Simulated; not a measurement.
# IrO6Sc2Ca, PBE: a self-consistent calculation at fixed positions

Program: an electronic-structure code (development build), plane waves with its own PAW datasets. The cell is a known structure type with other elements put in, at an estimated volume. It was generated, and needn't be a real material.

## Input

Lengths are in Å, energies in eV and positions fractional. Keys for the starting density, mixing and convergence are left out.

```yaml
crystal:
  lattice:
    - [0.0, 3.890636, 3.890636]
    - [3.890636, 0.0, 3.890636]
    - [3.890636, 3.890636, 0.0]
  atoms:
    - { symbol: Ir, position: [0.5, 0.5, 0.5] }
    - { symbol: O, position: [0.7326, 0.2674, 0.2674] }
    - { symbol: O, position: [0.2674, 0.7326, 0.2674] }
    - { symbol: O, position: [0.2674, 0.7326, 0.7326] }
    - { symbol: O, position: [0.7326, 0.2674, 0.7326] }
    - { symbol: O, position: [0.2674, 0.2674, 0.7326] }
    - { symbol: O, position: [0.7326, 0.7326, 0.2674] }
    - { symbol: Sc, position: [0.25, 0.25, 0.25] }
    - { symbol: Sc, position: [0.75, 0.75, 0.75] }
    - { symbol: Ca, position: [0.0, 0.0, 0.0] }
kpoints:
  mp_grid: { grid: [4, 4, 4], shift: [0.0, 0.0, 0.0] }
magnetization:
  spin_polarized: false
scf:
  occupations: { method: fermi_dirac }
  lower_state_search: "off"
hamiltonian:
  pseudopotentials: { kind: paw }
  xc: pbe
basis:
  ecutwfc: 420
```

## Result

- Free energy: -21428.9435 eV per cell, -2142.8944 eV per atom (its zero depends on the PAW datasets)
- Energy extrapolated to zero smearing: -21428.8680 eV per cell
- Valence electrons: 85
- k-points at the start of the run: 8
- Spin: not polarised

Electrons near each atom are the smooth valence density's integral over a sphere (radii in Å: Ir 1.40, O 0.95, Sc 1.40, Ca 1.40). The spheres may overlap, only waves up to 11 Å⁻¹ are summed, and the values aren't ionic charges.

| Atom | Electrons |
|---|---|
| Ir 1 | 18.50 |
| O 2 | 5.81 |
| O 3 | 5.81 |
| O 4 | 5.81 |
| O 5 | 5.81 |
| O 6 | 5.81 |
| O 7 | 5.81 |
| Sc 8 | 9.10 |
| Sc 9 | 9.10 |
| Ca 10 | 9.53 |

Long-wave Fourier components of the smooth valence density, as its integral over the cell times exp(-iG·r), in electrons:

| h k l | d, Å | Re | Im |
|---|---|---|---|
| 0 1 0 | 4.492 | -8.83 | 0.00 |
| 1 0 0 | 4.492 | -8.83 | 0.00 |
| 0 0 1 | 4.492 | -8.83 | 0.00 |
| 1 1 1 | 4.492 | -8.83 | 0.00 |
| 0 1 1 | 3.891 | 14.5 | 0.00 |
| 1 0 1 | 3.891 | 14.5 | 0.00 |
| 1 1 0 | 3.891 | 14.5 | 0.00 |
| 1 -1 0 | 2.751 | 17.7 | 0.00 |
| 0 1 -1 | 2.751 | 17.7 | 0.00 |
| 1 0 -1 | 2.751 | 17.7 | 0.00 |
| 1 1 2 | 2.751 | 17.7 | 0.00 |
| 1 2 1 | 2.751 | 17.7 | 0.00 |
| 2 1 1 | 2.751 | 17.7 | 0.00 |
| 0 2 1 | 2.346 | -2.16 | 0.00 |

This state isn't known to be the ground state.
